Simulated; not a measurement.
# Ba2MgZrO6, a composed functional: a self-consistent calculation at fixed positions

Program: an electronic-structure code (development build), plane waves with its own PAW datasets. The cell is a known structure type with other elements put in, then strained and with its atoms displaced. It was generated, and needn't be a real material.

## Input

Lengths are in Å, energies in eV and positions fractional. Keys for the starting density, mixing and convergence are left out.

```yaml
crystal:
  lattice:
    - [-0.054038, 4.175388, 4.100618]
    - [4.087434, -0.005744, 4.052324]
    - [4.114477, 4.154138, -0.032787]
  atoms:
    - { symbol: Ba, position: [0.253619, 0.252556, 0.264058] }
    - { symbol: Ba, position: [0.755071, 0.748068, 0.770012] }
    - { symbol: Mg, position: [0.999455, 0.002302, 0.001088] }
    - { symbol: Zr, position: [0.505128, 0.496549, 0.48037] }
    - { symbol: O, position: [0.72463, 0.276872, 0.228068] }
    - { symbol: O, position: [0.238935, 0.758007, 0.27987] }
    - { symbol: O, position: [0.267573, 0.780703, 0.70952] }
    - { symbol: O, position: [0.780575, 0.257837, 0.737818] }
    - { symbol: O, position: [0.250507, 0.267905, 0.714301] }
    - { symbol: O, position: [0.739903, 0.765314, 0.254231] }
kpoints:
  mp_grid: { grid: [4, 4, 4], shift: [0.0, 0.5, 0.5] }
magnetization:
  spin_polarized: false
scf:
  occupations: { method: cold, width: 0.1543 }
  lower_state_search: "off"
hamiltonian:
  pseudopotentials: { kind: paw }
  xc:
    exchange: { pbe: { weight: 1.0, kappa: 0.749, mu: 0.1824 } }
    correlation: { pbe: { weight: 1.0, beta: 0.0605 } }
basis:
  ecutwfc: 420
```

## Result

- Free energy: -21307.8205 eV per cell, -2130.7820 eV per atom (its zero depends on the PAW datasets)
- Energy extrapolated to zero smearing: -21307.8236 eV per cell
- Valence electrons: 78
- k-points at the start of the run: 32
- Spin: not polarised

Electrons near each atom are the smooth valence density's integral over a sphere (radii in Å: Ba 1.40, Mg 1.40, Zr 1.40, O 0.95). The spheres may overlap, only waves up to 11 Å⁻¹ are summed, and the values aren't ionic charges.

| Atom | Electrons |
|---|---|
| Ba 1 | 7.41 |
| Ba 2 | 7.39 |
| Mg 3 | 9.69 |
| Zr 4 | 10.90 |
| O 5 | 5.70 |
| O 6 | 5.67 |
| O 7 | 5.58 |
| O 8 | 5.57 |
| O 9 | 5.66 |
| O 10 | 5.62 |

Long-wave Fourier components of the smooth valence density, as its integral over the cell times exp(-iG·r), in electrons:

| h k l | d, Å | Re | Im |
|---|---|---|---|
| 1 0 0 | 4.816 | -0.61 | 0.18 |
| 0 0 1 | 4.783 | -3.39 | -1.38 |
| 0 1 0 | 4.740 | -0.35 | -0.35 |
| 1 1 1 | 4.732 | 1.60 | -1.06 |
| 1 0 1 | 4.168 | 15.3 | 7.09 |
| 0 1 1 | 4.127 | 15.3 | 0.84 |
| 1 1 0 | 4.092 | 15.2 | -1.84 |
| 1 -1 0 | 2.942 | 10.8 | -0.85 |
| 1 0 -1 | 2.935 | 10.6 | 1.75 |
| 2 1 1 | 2.925 | 10.4 | 1.40 |
| 1 1 2 | 2.923 | 10.4 | 0.57 |
| 0 1 -1 | 2.915 | 10.0 | -1.52 |
| 1 2 1 | 2.878 | 10.1 | -0.30 |
| 2 0 1 | 2.518 | -0.47 | -0.36 |

This state isn't known to be the ground state.
